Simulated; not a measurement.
# Mn4O8H4Os4S8, a composed functional: a self-consistent calculation at fixed positions

Program: an electronic-structure code (development build), plane waves with its own PAW datasets. The cell is a stack of two films. It was generated, and needn't be a real material.

## Input

Lengths are in Å, energies in eV and positions fractional. Keys for the starting density, mixing and convergence are left out.

```yaml
crystal:
  lattice:
    - [5.447462, 0.022619, 0.002721]
    - [0.022675, 5.481843, -0.001073]
    - [0.005568, -0.002191, 11.193618]
  atoms:
    - { symbol: Mn, position: [0.237576, 0.523042, 0.042531] }
    - { symbol: Mn, position: [0.750293, 0.29614, 0.230072] }
    - { symbol: Mn, position: [0.236075, 0.798678, 0.233306] }
    - { symbol: Mn, position: [0.750118, 0.011487, 0.035725] }
    - { symbol: O, position: [0.355247, 0.833704, 0.079516] }
    - { symbol: O, position: [0.871676, 0.967267, 0.190906] }
    - { symbol: O, position: [0.114738, 0.486878, 0.182631] }
    - { symbol: O, position: [0.601104, 0.317917, 0.091151] }
    - { symbol: O, position: [0.364809, 0.157997, 0.291018] }
    - { symbol: O, position: [0.862037, 0.288827, 0.38576] }
    - { symbol: O, position: [0.096177, 0.788496, 0.389745] }
    - { symbol: O, position: [0.597816, 0.619243, 0.281947] }
    - { symbol: H, position: [0.242288, 0.268068, 0.247988] }
    - { symbol: H, position: [0.748881, 0.548559, 0.01318] }
    - { symbol: H, position: [0.201261, 0.058747, 0.022062] }
    - { symbol: H, position: [0.70481, 0.775813, 0.247396] }
    - { symbol: Os, position: [0.846369, 0.081762, 0.857399] }
    - { symbol: Os, position: [0.324268, 0.587648, 0.849688] }
    - { symbol: Os, position: [0.815702, 0.570712, 0.589347] }
    - { symbol: Os, position: [0.353815, 0.091076, 0.587109] }
    - { symbol: S, position: [0.448833, 0.692275, 0.65612] }
    - { symbol: S, position: [0.948629, 0.962975, 0.51309] }
    - { symbol: S, position: [0.202655, 0.218258, 0.795908] }
    - { symbol: S, position: [0.720796, 0.460251, 0.923029] }
    - { symbol: S, position: [0.195759, 0.451115, 0.523758] }
    - { symbol: S, position: [0.710253, 0.175904, 0.654278] }
    - { symbol: S, position: [0.454696, 0.97202, 0.92097] }
    - { symbol: S, position: [0.949102, 0.719726, 0.785317] }
kpoints:
  mp_grid: { grid: [4, 4, 2], shift: [0.5, 0.5, 0.5] }
magnetization:
  spin_polarized: false
scf:
  occupations: { method: fermi_dirac }
  lower_state_search: "off"
hamiltonian:
  pseudopotentials: { kind: paw }
  xc: { exchange: r2scan, correlation: pbesol }
basis:
  ecutwfc: 500
```

## Result

- Free energy: -73145.6039 eV per cell, -2612.3430 eV per atom (its zero depends on the PAW datasets)
- Energy extrapolated to zero smearing: -73145.3320 eV per cell
- Valence electrons: 224
- k-points at the start of the run: 16
- Spin: not polarised

Electrons near each atom are the smooth valence density's integral over a sphere (radii in Å: Mn 1.40, O 0.95, H 0.66, Os 1.40, S 1.32). The spheres may overlap, only waves up to 11 Å⁻¹ are summed, and the values aren't ionic charges.

| Atom | Electrons |
|---|---|
| Mn 1 | 15.55 |
| Mn 2 | 15.33 |
| Mn 3 | 14.97 |
| Mn 4 | 15.75 |
| O 5 | 5.76 |
| O 6 | 5.70 |
| O 7 | 5.77 |
| O 8 | 5.76 |
| O 9 | 5.72 |
| O 10 | 5.49 |
| O 11 | 5.60 |
| O 12 | 5.69 |
| H 13 | 0.97 |
| H 14 | 1.04 |
| H 15 | 0.53 |
| H 16 | 0.80 |
| Os 17 | 15.73 |
| Os 18 | 15.50 |
| Os 19 | 15.05 |
| Os 20 | 15.10 |
| S 21 | 5.79 |
| S 22 | 5.54 |
| S 23 | 5.84 |
| S 24 | 6.07 |
| S 25 | 5.50 |
| S 26 | 5.90 |
| S 27 | 5.96 |
| S 28 | 5.77 |

Long-wave Fourier components of the smooth valence density, as its integral over the cell times exp(-iG·r), in electrons:

| h k l | d, Å | Re | Im |
|---|---|---|---|
| 0 0 1 | 11.194 | 24.1 | -6.80 |
| 0 0 2 | 5.597 | -5.78 | -17.1 |
| 0 1 0 | 5.482 | -0.26 | -1.20 |
| 1 0 0 | 5.447 | 1.90 | 0.48 |
| 0 1 -1 | 4.924 | 1.77 | 1.39 |
| 0 1 1 | 4.922 | 1.19 | 2.71 |
| 1 0 1 | 4.900 | -9.72 | -2.33 |
| 1 0 -1 | 4.896 | -7.57 | 3.44 |
| 0 1 -2 | 3.917 | 2.50 | -3.18 |
| 0 1 2 | 3.915 | 2.33 | 1.62 |
| 1 0 2 | 3.906 | -0.14 | 11.2 |
| 1 0 -2 | 3.902 | -2.65 | -7.70 |
| 1 1 0 | 3.880 | 30.1 | 16.9 |
| 1 -1 0 | 3.848 | -28.6 | 11.3 |

This state isn't known to be the ground state.
